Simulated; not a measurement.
# LuO2La, PBE: a self-consistent calculation at fixed positions

Program: an electronic-structure code (development build), plane waves with its own PAW datasets. The cell is a known structure type with other elements put in, then strained and with its atoms displaced. It was generated, and needn't be a real material.

## Input

Lengths are in Å, energies in eV and positions fractional. Keys for the starting density, mixing and convergence are left out.

```yaml
crystal:
  lattice:
    - [1.694598, 2.999374, 0.083939]
    - [-1.81652, 3.069766, 0.12035]
    - [-0.021544, -1.821606, 5.92538]
  atoms:
    - { symbol: Lu, position: [5.0e-05, 0.003515, 0.00242] }
    - { symbol: O, position: [0.231494, 0.246414, 0.701312] }
    - { symbol: O, position: [0.75717, 0.794373, 0.314405] }
    - { symbol: La, position: [0.49878, 0.499027, 0.497825] }
kpoints:
  mp_grid: { grid: [6, 6, 3], shift: [0.5, 0.0, 0.0] }
magnetization:
  spin_polarized: false
scf:
  occupations: { method: gaussian, width: 0.1212 }
  lower_state_search: "off"
hamiltonian:
  pseudopotentials: { kind: paw }
  xc: pbe
basis:
  ecutwfc: 420
```

## Result

- Free energy: -22121.5596 eV per cell, -5530.3899 eV per atom (its zero depends on the PAW datasets)
- Energy extrapolated to zero smearing: -22121.5556 eV per cell
- Valence electrons: 48
- k-points at the start of the run: 54
- Spin: not polarised

Electrons near each atom are the smooth valence density's integral over a sphere (radii in Å: Lu 1.40, O 0.95, La 1.40). The spheres may overlap, only waves up to 11 Å⁻¹ are summed, and the values aren't ionic charges.

| Atom | Electrons |
|---|---|
| Lu 1 | 22.83 |
| O 2 | 5.68 |
| O 3 | 5.70 |
| La 4 | 8.63 |

Long-wave Fourier components of the smooth valence density, as its integral over the cell times exp(-iG·r), in electrons:

| h k l | d, Å | Re | Im |
|---|---|---|---|
| 0 0 1 | 5.982 | 10.1 | -0.26 |
| 0 1 0 | 3.070 | 14.3 | -0.59 |
| 0 0 2 | 2.991 | 14.7 | 0.24 |
| 1 1 -1 | 2.953 | 14.0 | -0.16 |
| 1 0 0 | 2.953 | 13.6 | -0.02 |
| 1 1 0 | 2.929 | 12.2 | 0.49 |
| 0 1 -1 | 2.876 | 11.9 | 0.52 |
| 1 0 -1 | 2.819 | 11.9 | -0.50 |
| 0 1 1 | 2.606 | 25.8 | -1.78 |
| 1 0 1 | 2.505 | 25.2 | -0.27 |
| 1 1 -2 | 2.436 | 24.4 | 0.12 |
| 1 1 1 | 2.394 | 16.4 | -1.21 |
| 0 1 -2 | 2.285 | 15.8 | 0.03 |
| 1 0 -2 | 2.276 | 16.2 | 1.02 |

This state isn't known to be the ground state.
